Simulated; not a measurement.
# Cr2Te2, PBE: a self-consistent calculation at fixed positions

Program: an electronic-structure code (development build), plane waves with its own PAW datasets. The cell matches entry 1525990 of the Crystallography Open Database, at 0.995 times its volume per atom.

## Input

Lengths are in Å, energies in eV and positions fractional. Keys for the starting density, mixing and convergence are left out.

```yaml
crystal:
  lattice:
    - [3.78422187, 0.0, 0.0]
    - [-1.89211093, 3.27723599, 0.0]
    - [0.0, 0.0, 5.79115748]
  atoms:
    - { symbol: Cr, position: [0.0, 0.0, 0.0], spin: 3.0 }
    - { symbol: Cr, position: [0.0, 0.0, 0.5], spin: -3.0 }
    - { symbol: Te, position: [0.3333, 0.6667, 0.25] }
    - { symbol: Te, position: [0.6666, 0.3333, 0.75] }
kpoints:
  mp_grid: { grid: [6, 6, 3], shift: [0.0, 0.0, 0.0] }
magnetization:
  spin_polarized: true
scf:
  occupations: { method: fermi_dirac }
hamiltonian:
  pseudopotentials: { kind: paw }
  xc: pbe
basis:
  ecutwfc: 420
```

## Result

- Free energy: -20714.6297 eV per cell, -5178.6574 eV per atom (its zero depends on the PAW datasets)
- Energy extrapolated to zero smearing: -20714.5683 eV per cell
- Valence electrons: 60
- k-points at the start of the run: 34
- Spin: collinear
- Total spin moment of the cell: about 0.0 μB

Electrons near each atom are the smooth valence density's integral over a sphere (radii in Å: Cr 1.40, Te 1.40). The spheres may overlap, only waves up to 11 Å⁻¹ are summed, and the values aren't ionic charges. The spin moments are the program's own, from other spheres that don't overlap.

| Atom | Electrons | Spin moment, μB |
|---|---|---|
| Cr 1 | 13.63 | 2.48 |
| Cr 2 | 13.63 | -2.48 |
| Te 3 | 14.44 | 0.00 |
| Te 4 | 14.44 | 0.00 |

Long-wave Fourier components of the smooth valence density, as its integral over the cell times exp(-iG·r), in electrons:

| h k l | d, Å | Re | Im |
|---|---|---|---|
| 0 1 0 | 3.277 | 9.85 | 0.00 |
| 1 0 0 | 3.277 | 9.85 | 0.00 |
| 1 -1 0 | 3.277 | 9.85 | 0.00 |
| 0 0 2 | 2.896 | 0.20 | 0.00 |
| 0 1 1 | 2.852 | 15.5 | 0.00 |
| 0 1 -1 | 2.852 | -15.5 | 0.00 |
| 1 0 1 | 2.852 | -15.5 | 0.00 |
| 1 0 -1 | 2.852 | 15.5 | 0.00 |
| 1 -1 1 | 2.852 | 15.5 | 0.00 |
| 1 -1 -1 | 2.852 | -15.5 | 0.00 |
| 0 1 2 | 2.170 | 21.1 | 0.00 |
| 0 1 -2 | 2.170 | 21.1 | 0.00 |
| 1 0 2 | 2.170 | 21.1 | 0.00 |
| 1 0 -2 | 2.170 | 21.1 | 0.00 |

This state isn't known to be the ground state.
